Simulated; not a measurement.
# Pt4Na2, PBEsol: a self-consistent calculation at fixed positions

Program: an electronic-structure code (development build), plane waves with its own PAW datasets. The cell is strained, with displaced atoms. It was generated, and needn't be a real material.

## Input

Lengths are in Å, energies in eV and positions fractional. Keys for the starting density, mixing and convergence are left out.

```yaml
crystal:
  lattice:
    - [-0.123097, 3.832361, 3.823119]
    - [3.766585, -0.047891, 3.747913]
    - [3.665688, 3.656258, 0.053006]
  atoms:
    - { symbol: Pt, position: [0.491831, 0.567866, 0.481869] }
    - { symbol: Pt, position: [0.029264, 0.408382, 0.553788] }
    - { symbol: Pt, position: [0.527476, 0.495284, 0.003827] }
    - { symbol: Pt, position: [0.517779, 0.005006, 0.458151] }
    - { symbol: Na, position: [0.109714, 0.197187, 0.194857] }
    - { symbol: Na, position: [0.832003, 0.891614, 0.947869] }
kpoints:
  mp_grid: { grid: [4, 4, 4], shift: [0.5, 0.5, 0.5] }
magnetization:
  spin_polarized: false
scf:
  occupations: { method: gaussian, width: 0.0511 }
  lower_state_search: "off"
hamiltonian:
  pseudopotentials: { kind: paw }
  xc: pbesol
basis:
  ecutwfc: 420
```

## Result

- Free energy: -52486.2356 eV per cell, -8747.7059 eV per atom (its zero depends on the PAW datasets)
- Energy extrapolated to zero smearing: -52486.2331 eV per cell
- Valence electrons: 90
- k-points at the start of the run: 32
- Spin: not polarised

Electrons near each atom are the smooth valence density's integral over a sphere (radii in Å: Pt 1.40, Na 1.40). The spheres may overlap, only waves up to 11 Å⁻¹ are summed, and the values aren't ionic charges.

| Atom | Electrons |
|---|---|
| Pt 1 | 17.19 |
| Pt 2 | 17.06 |
| Pt 3 | 17.15 |
| Pt 4 | 17.30 |
| Na 5 | 8.65 |
| Na 6 | 8.56 |

Long-wave Fourier components of the smooth valence density, as its integral over the cell times exp(-iG·r), in electrons:

| h k l | d, Å | Re | Im |
|---|---|---|---|
| 1 0 0 | 4.494 | -18.6 | 2.49 |
| 0 1 0 | 4.377 | -16.2 | -5.12 |
| 1 1 1 | 4.304 | 16.9 | 10.5 |
| 0 0 1 | 4.223 | -16.5 | -5.59 |
| 0 1 1 | 3.773 | -2.40 | -2.37 |
| 1 0 1 | 3.762 | 0.53 | 13.3 |
| 1 1 0 | 3.757 | -3.69 | -9.31 |
| 1 -1 0 | 2.746 | 12.7 | 15.9 |
| 2 1 1 | 2.704 | -10.8 | 4.00 |
| 1 0 -1 | 2.668 | 9.46 | 3.28 |
| 1 2 1 | 2.656 | -7.89 | -1.16 |
| 0 1 -1 | 2.615 | 7.45 | 6.86 |
| 1 1 2 | 2.588 | -5.64 | 6.05 |
| 2 0 1 | 2.329 | -24.2 | 1.06 |

This state isn't known to be the ground state.
